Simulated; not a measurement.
# Ag2Zn6, a composed functional: a self-consistent calculation at fixed positions

Program: an electronic-structure code (development build), plane waves with its own PAW datasets. The cell is a known structure type with other elements put in, at an estimated volume. It was generated, and needn't be a real material.

## Input

Lengths are in Å, energies in eV and positions fractional. Keys for the starting density, mixing and convergence are left out.

```yaml
crystal:
  lattice:
    - [6.002742, 0.0, 0.0]
    - [-3.001371, 5.198529, 0.0]
    - [0.0, 0.0, 4.824634]
  atoms:
    - { symbol: Ag, position: [0.3333, 0.6667, 0.25] }
    - { symbol: Ag, position: [0.6666, 0.3333, 0.75] }
    - { symbol: Zn, position: [0.833, 0.666, 0.25] }
    - { symbol: Zn, position: [0.167, 0.833, 0.75] }
    - { symbol: Zn, position: [0.334, 0.167, 0.25] }
    - { symbol: Zn, position: [0.167, 0.334, 0.75] }
    - { symbol: Zn, position: [0.833, 0.167, 0.25] }
    - { symbol: Zn, position: [0.666, 0.833, 0.75] }
kpoints:
  mp_grid: { grid: [4, 4, 4], shift: [0.0, 0.0, 0.0] }
magnetization:
  spin_polarized: false
scf:
  occupations: { method: gaussian, width: 0.0338 }
  lower_state_search: "off"
hamiltonian:
  pseudopotentials: { kind: paw }
  xc: { exchange: r2scan, correlation: pbe }
basis:
  ecutwfc: 500
```

## Result

- Free energy: -35155.6534 eV per cell, -4394.4567 eV per atom (its zero depends on the PAW datasets)
- Energy extrapolated to zero smearing: -35155.6528 eV per cell
- Valence electrons: 110
- k-points at the start of the run: 21
- Spin: not polarised

Electrons near each atom are the smooth valence density's integral over a sphere (radii in Å: Ag 1.40, Zn 1.40). The spheres may overlap, only waves up to 11 Å⁻¹ are summed, and the values aren't ionic charges.

| Atom | Electrons |
|---|---|
| Ag 1 | 17.92 |
| Ag 2 | 17.92 |
| Zn 3 | 10.97 |
| Zn 4 | 10.97 |
| Zn 5 | 10.97 |
| Zn 6 | 10.97 |
| Zn 7 | 10.97 |
| Zn 8 | 10.97 |

Long-wave Fourier components of the smooth valence density, as its integral over the cell times exp(-iG·r), in electrons:

| h k l | d, Å | Re | Im |
|---|---|---|---|
| 0 1 0 | 5.199 | -6.10 | 0.00 |
| 1 0 0 | 5.199 | -6.10 | -0.01 |
| 1 -1 0 | 5.199 | -6.10 | -0.01 |
| 0 1 1 | 3.536 | 8.39 | 0.00 |
| 0 1 -1 | 3.536 | -8.39 | 0.00 |
| 1 0 1 | 3.536 | -8.39 | -0.01 |
| 1 0 -1 | 3.536 | 8.39 | 0.01 |
| 1 -1 1 | 3.536 | 8.39 | 0.01 |
| 1 -1 -1 | 3.536 | -8.39 | -0.01 |
| 1 1 0 | 3.001 | 8.50 | 0.01 |
| 1 -2 0 | 3.001 | 8.50 | 0.01 |
| 2 -1 0 | 3.001 | 8.50 | 0.02 |
| 0 2 0 | 2.599 | -34.4 | 0.00 |
| 2 0 0 | 2.599 | -34.4 | -0.01 |

This state isn't known to be the ground state.
